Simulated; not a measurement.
# Cl4Zr2MgB2, BLYP: a self-consistent calculation at fixed positions

Program: an electronic-structure code (development build), plane waves with its own PAW datasets. The cell is a stack of two films. It was generated, and needn't be a real material.

## Input

Lengths are in Å, energies in eV and positions fractional. Keys for the starting density, mixing and convergence are left out.

```yaml
crystal:
  lattice:
    - [3.243129, -0.012699, 0.009505]
    - [-1.610566, -2.834443, -0.002324]
    - [0.053887, -0.015895, 18.607703]
  atoms:
    - { symbol: Cl, position: [0.96343, 0.947613, 0.299278] }
    - { symbol: Cl, position: [0.380784, 0.504742, 0.673517] }
    - { symbol: Zr, position: [0.340603, 0.598465, 0.202523] }
    - { symbol: Zr, position: [0.714702, 0.249217, 0.595076] }
    - { symbol: Cl, position: [0.081838, 0.933496, 0.084877] }
    - { symbol: Cl, position: [0.389145, 0.579215, 0.478802] }
    - { symbol: Mg, position: [0.803066, 0.456463, 0.924774] }
    - { symbol: B, position: [0.47573, 0.77889, 0.836828] }
    - { symbol: B, position: [0.049232, 0.092651, 0.847462] }
kpoints:
  mp_grid: { grid: [6, 6, 1], shift: [0.0, 0.0, 0.5] }
magnetization:
  spin_polarized: false
scf:
  occupations: { method: fermi_dirac }
  lower_state_search: "off"
hamiltonian:
  pseudopotentials: { kind: paw }
  xc: blyp
basis:
  ecutwfc: 420
```

## Result

- Free energy: -14976.7611 eV per cell, -1664.0846 eV per atom (its zero depends on the PAW datasets)
- Energy extrapolated to zero smearing: -14976.7292 eV per cell
- Valence electrons: 68
- k-points at the start of the run: 20
- Spin: not polarised

Electrons near each atom are the smooth valence density's integral over a sphere (radii in Å: Cl 1.28, Zr 1.40, Mg 1.40, B 1.15). The spheres may overlap, only waves up to 11 Å⁻¹ are summed, and the values aren't ionic charges.

| Atom | Electrons |
|---|---|
| Cl 1 | 6.31 |
| Cl 2 | 6.57 |
| Zr 3 | 10.05 |
| Zr 4 | 10.37 |
| Cl 5 | 6.23 |
| Cl 6 | 6.19 |
| Mg 7 | 9.09 |
| B 8 | 2.83 |
| B 9 | 2.96 |

Long-wave Fourier components of the smooth valence density, as its integral over the cell times exp(-iG·r), in electrons:

| h k l | d, Å | Re | Im |
|---|---|---|---|
| 0 0 1 | 18.607 | -0.44 | -0.06 |
| 0 0 2 | 9.304 | -1.30 | -9.07 |
| 0 0 3 | 6.202 | -4.32 | 19.9 |
| 0 0 4 | 4.652 | -7.22 | 4.94 |
| 0 0 5 | 3.721 | -5.04 | -6.06 |
| 0 0 6 | 3.101 | -5.20 | 3.10 |
| 0 1 0 | 2.841 | -9.73 | 0.22 |
| 1 0 0 | 2.826 | -0.69 | 1.76 |
| 0 1 1 | 2.809 | 7.55 | -1.23 |
| 0 1 -1 | 2.808 | -8.81 | 7.72 |
| 1 -1 0 | 2.807 | -0.19 | 2.34 |
| 1 0 1 | 2.796 | -1.23 | -1.64 |
| 1 0 -1 | 2.792 | 15.3 | 4.09 |
| 1 -1 1 | 2.777 | 3.69 | -13.4 |

This state isn't known to be the ground state.
